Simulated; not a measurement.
# Zn2P2Lu, PBE: a self-consistent calculation at fixed positions

Program: an electronic-structure code (development build), plane waves with its own PAW datasets. The cell is a known structure type with other elements put in, then strained and with its atoms displaced. It was generated, and needn't be a real material.

## Input

Lengths are in Å, energies in eV and positions fractional. Keys for the starting density, mixing and convergence are left out.

```yaml
crystal:
  lattice:
    - [1.99476, 3.518833, 0.031003]
    - [-1.953868, 3.495224, 0.01712]
    - [0.023502, 0.047036, 6.757102]
  atoms:
    - { symbol: Zn, position: [0.360332, 0.302196, 0.63355] }
    - { symbol: Zn, position: [0.627507, 0.692235, 0.346978] }
    - { symbol: P, position: [0.378958, 0.321481, 0.305705] }
    - { symbol: P, position: [0.65376, 0.714207, 0.741621] }
    - { symbol: Lu, position: [0.99328, 0.052006, 0.95924] }
kpoints:
  mp_grid: { grid: [5, 5, 3], shift: [0.0, 0.5, 0.5] }
magnetization:
  spin_polarized: false
scf:
  occupations: { method: gaussian, width: 0.0949 }
  lower_state_search: "off"
hamiltonian:
  pseudopotentials: { kind: paw }
  xc: pbe
basis:
  ecutwfc: 420
```

## Result

- Free energy: -22883.5158 eV per cell, -4576.7032 eV per atom (its zero depends on the PAW datasets)
- Energy extrapolated to zero smearing: -22883.5109 eV per cell
- Valence electrons: 59
- k-points at the start of the run: 38
- Spin: not polarised

Electrons near each atom are the smooth valence density's integral over a sphere (radii in Å: Zn 1.40, P 1.39, Lu 1.40). The spheres may overlap, only waves up to 11 Å⁻¹ are summed, and the values aren't ionic charges.

| Atom | Electrons |
|---|---|
| Zn 1 | 11.70 |
| Zn 2 | 11.58 |
| P 3 | 4.87 |
| P 4 | 4.88 |
| Lu 5 | 22.84 |

Long-wave Fourier components of the smooth valence density, as its integral over the cell times exp(-iG·r), in electrons:

| h k l | d, Å | Re | Im |
|---|---|---|---|
| 0 0 1 | 6.756 | 6.72 | 5.20 |
| 1 1 0 | 3.507 | 6.87 | -5.19 |
| 1 0 0 | 3.458 | 3.33 | 0.66 |
| 0 1 0 | 3.423 | 9.83 | -5.85 |
| 0 0 2 | 3.378 | 7.81 | 9.82 |
| 1 1 1 | 3.130 | 14.3 | -2.64 |
| 1 1 -1 | 3.095 | 28.8 | -8.93 |
| 1 0 1 | 3.094 | 31.3 | 7.46 |
| 1 0 -1 | 3.062 | 17.4 | -3.46 |
| 0 1 1 | 3.055 | 30.1 | 0.95 |
| 0 1 -1 | 3.053 | 9.20 | -9.03 |
| 1 1 2 | 2.450 | 28.9 | 5.85 |
| 1 0 2 | 2.432 | 5.98 | 5.78 |
| 1 1 -2 | 2.416 | 0.92 | -9.76 |

This state isn't known to be the ground state.
